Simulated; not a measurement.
# I2Sn4Se4, PBE: a self-consistent calculation at fixed positions

Program: an electronic-structure code (development build), plane waves with its own PAW datasets. The cell is a known structure type with other elements put in, at an estimated volume. It was generated, and needn't be a real material.

## Input

Lengths are in Å, energies in eV and positions fractional. Keys for the starting density, mixing and convergence are left out.

```yaml
crystal:
  lattice:
    - [0.0, 7.853852, 0.0]
    - [7.853852, 0.0, 0.0]
    - [3.926926, 3.926926, -5.797638]
  atoms:
    - { symbol: I, position: [0.021, 0.021, 0.958] }
    - { symbol: I, position: [0.771, 0.271, 0.458] }
    - { symbol: Sn, position: [0.61, 0.41, 0.18] }
    - { symbol: Sn, position: [0.16, 0.46, 0.68] }
    - { symbol: Sn, position: [0.21, 0.41, 0.18] }
    - { symbol: Sn, position: [0.16, 0.86, 0.68] }
    - { symbol: Se, position: [0.95, 0.67, 0.66] }
    - { symbol: Se, position: [0.42, 0.64, 0.16] }
    - { symbol: Se, position: [0.39, 0.67, 0.66] }
    - { symbol: Se, position: [0.42, 0.2, 0.16] }
kpoints:
  mp_grid: { grid: [3, 3, 3], shift: [0.0, 0.0, 0.5] }
magnetization:
  spin_polarized: false
scf:
  occupations: { method: fermi_dirac, width: 0.0987 }
  lower_state_search: "off"
hamiltonian:
  pseudopotentials: { kind: paw }
  xc: pbe
basis:
  ecutwfc: 420
```

## Result

- Free energy: -60994.4749 eV per cell, -6099.4475 eV per atom (its zero depends on the PAW datasets)
- Energy extrapolated to zero smearing: -60994.3500 eV per cell
- Valence electrons: 154
- k-points at the start of the run: 6
- Spin: not polarised

Electrons near each atom are the smooth valence density's integral over a sphere (radii in Å: I 1.40, Sn 1.40, Se 1.40). The spheres may overlap, only waves up to 11 Å⁻¹ are summed, and the values aren't ionic charges.

| Atom | Electrons |
|---|---|
| I 1 | 15.10 |
| I 2 | 15.10 |
| Sn 3 | 12.52 |
| Sn 4 | 12.52 |
| Sn 5 | 12.52 |
| Sn 6 | 12.52 |
| Se 7 | 15.30 |
| Se 8 | 15.30 |
| Se 9 | 15.30 |
| Se 10 | 15.30 |

Long-wave Fourier components of the smooth valence density, as its integral over the cell times exp(-iG·r), in electrons:

| h k l | d, Å | Re | Im |
|---|---|---|---|
| 0 1 0 | 6.503 | -30.3 | -0.56 |
| 1 0 0 | 6.503 | 0.56 | -30.3 |
| 0 1 1 | 6.503 | -30.3 | 0.56 |
| 1 0 1 | 6.503 | 0.56 | 30.3 |
| 1 1 0 | 4.011 | 34.3 | 12.7 |
| 1 1 2 | 4.011 | 34.3 | -12.7 |
| 1 -1 1 | 4.011 | 34.3 | -12.7 |
| 1 -1 -1 | 4.011 | 34.3 | 12.7 |
| 0 2 1 | 3.927 | 30.3 | 0.00 |
| 2 0 1 | 3.927 | 30.3 | 0.00 |
| 0 1 -1 | 3.468 | 46.1 | -17.3 |
| 1 0 -1 | 3.468 | -17.3 | -46.1 |
| 0 1 2 | 3.468 | 46.1 | 17.3 |
| 1 0 2 | 3.468 | -17.3 | 46.1 |

This state isn't known to be the ground state.
